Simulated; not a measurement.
# Co2MnSn, PBE: a self-consistent calculation at fixed positions

Program: an electronic-structure code (development build), plane waves with its own PAW datasets. The cell is a crystal's, with a point defect. It was generated, and needn't be a real material.

## Input

Lengths are in Å, energies in eV and positions fractional. Keys for the starting density, mixing and convergence are left out.

```yaml
crystal:
  lattice:
    - [0.010864, 3.015876, 2.908612]
    - [2.958414, -0.109329, 3.028805]
    - [2.89702, 3.074675, -0.047935]
  atoms:
    - { symbol: Co, position: [0.535125, 0.523794, 0.504288] }
    - { symbol: Mn, position: [0.008538, 0.021545, 0.962378] }
    - { symbol: Sn, position: [0.258028, 0.270964, 0.245081] }
    - { symbol: Co, position: [0.769868, 0.785706, 0.696336] }
kpoints:
  mp_grid: { grid: [5, 5, 5], shift: [0.5, 0.0, 0.0] }
magnetization:
  spin_polarized: false
scf:
  occupations: { method: fermi_dirac }
  lower_state_search: "off"
hamiltonian:
  pseudopotentials: { kind: paw }
  xc: pbe
basis:
  ecutwfc: 420
```

## Result

- Free energy: -20173.8757 eV per cell, -5043.4689 eV per atom (its zero depends on the PAW datasets)
- Energy extrapolated to zero smearing: -20173.7418 eV per cell
- Valence electrons: 63
- k-points at the start of the run: 63
- Spin: not polarised

Electrons near each atom are the smooth valence density's integral over a sphere (radii in Å: Co 1.39, Mn 1.40, Sn 1.40). The spheres may overlap, only waves up to 11 Å⁻¹ are summed, and the values aren't ionic charges.

| Atom | Electrons |
|---|---|
| Co 1 | 16.87 |
| Mn 2 | 14.74 |
| Sn 3 | 12.66 |
| Co 4 | 16.75 |

Long-wave Fourier components of the smooth valence density, as the integral over the cell of the density times exp(-iG·r), in electrons:

| h k l | d, Å | Re | Im |
|---|---|---|---|
| 0 1 0 | 3.577 | -0.33 | 4.53 |
| 0 0 1 | 3.479 | -6.69 | 6.62 |
| 1 1 1 | 3.413 | 0.05 | 1.30 |
| 1 0 0 | 3.394 | -0.67 | 6.62 |
| 1 0 1 | 3.096 | 1.99 | -3.76 |
| 1 1 0 | 2.989 | 2.14 | -0.74 |
| 0 1 1 | 2.921 | 2.16 | -1.76 |
| 0 1 -1 | 2.212 | 32.6 | -10.7 |
| 1 -1 0 | 2.142 | 33.8 | 1.39 |
| 1 2 1 | 2.114 | 31.5 | -9.81 |
| 1 1 2 | 2.108 | 31.6 | 0.61 |
| 2 1 1 | 2.094 | 31.1 | -8.26 |
| 1 0 -1 | 2.065 | 31.1 | -8.90 |
| 1 -1 1 | 1.893 | -5.69 | 6.56 |

This state isn't known to be the ground state. Spin polarisation was switched off, and a magnetic state may lie much lower.
